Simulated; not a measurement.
# Ce3Au, PBE: a self-consistent calculation at fixed positions

Program: an electronic-structure code (development build), plane waves with its own PAW datasets. The cell is a known structure type with other elements put in, at an estimated volume. It was generated, and needn't be a real material.

## Input

Lengths are in Å, energies in eV and positions fractional. Keys for the starting density, mixing and convergence are left out.

```yaml
crystal:
  lattice:
    - [5.362712, 0.0, 0.0]
    - [0.0, 5.362712, 0.0]
    - [0.0, 0.0, 5.362712]
  atoms:
    - { symbol: Ce, position: [0.0, 0.5, 0.5] }
    - { symbol: Ce, position: [0.5, 0.0, 0.5] }
    - { symbol: Ce, position: [0.5, 0.5, 0.0] }
    - { symbol: Au, position: [0.0, 0.0, 0.0] }
kpoints:
  mp_grid: { grid: [4, 4, 4], shift: [0.0, 0.0, 0.0] }
magnetization:
  spin_polarized: false
scf:
  occupations: { method: fermi_dirac, width: 0.0184 }
  lower_state_search: "off"
hamiltonian:
  pseudopotentials: { kind: paw }
  xc: pbe
basis:
  ecutwfc: 420
```

## Result

- Free energy: -32874.4831 eV per cell, -8218.6208 eV per atom (its zero depends on the PAW datasets)
- Energy extrapolated to zero smearing: -32874.4552 eV per cell
- Valence electrons: 55
- k-points at the start of the run: 10
- Spin: not polarised

Electrons near each atom are the smooth valence density's integral over a sphere (radii in Å: Ce 1.40, Au 1.40). The spheres may overlap, only waves up to 11 Å⁻¹ are summed, and the values aren't ionic charges.

| Atom | Electrons |
|---|---|
| Ce 1 | 9.25 |
| Ce 2 | 9.25 |
| Ce 3 | 9.25 |
| Au 4 | 17.61 |

Long-wave Fourier components of the smooth valence density, as its integral over the cell times exp(-iG·r), in electrons:

| h k l | d, Å | Re | Im |
|---|---|---|---|
| 0 0 1 | 5.363 | 7.70 | 0.00 |
| 0 1 0 | 5.363 | 7.70 | 0.00 |
| 1 0 0 | 5.363 | 7.70 | 0.00 |
| 0 1 1 | 3.792 | 7.78 | 0.00 |
| 0 1 -1 | 3.792 | 7.78 | 0.00 |
| 1 0 1 | 3.792 | 7.78 | 0.00 |
| 1 0 -1 | 3.792 | 7.78 | 0.00 |
| 1 1 0 | 3.792 | 7.78 | 0.00 |
| 1 -1 0 | 3.792 | 7.78 | 0.00 |
| 1 1 1 | 3.096 | 26.3 | 0.00 |
| 1 1 -1 | 3.096 | 26.3 | 0.00 |
| 1 -1 1 | 3.096 | 26.3 | 0.00 |
| 1 -1 -1 | 3.096 | 26.3 | 0.00 |
| 0 0 2 | 2.681 | 21.5 | 0.00 |

This state isn't known to be the ground state.
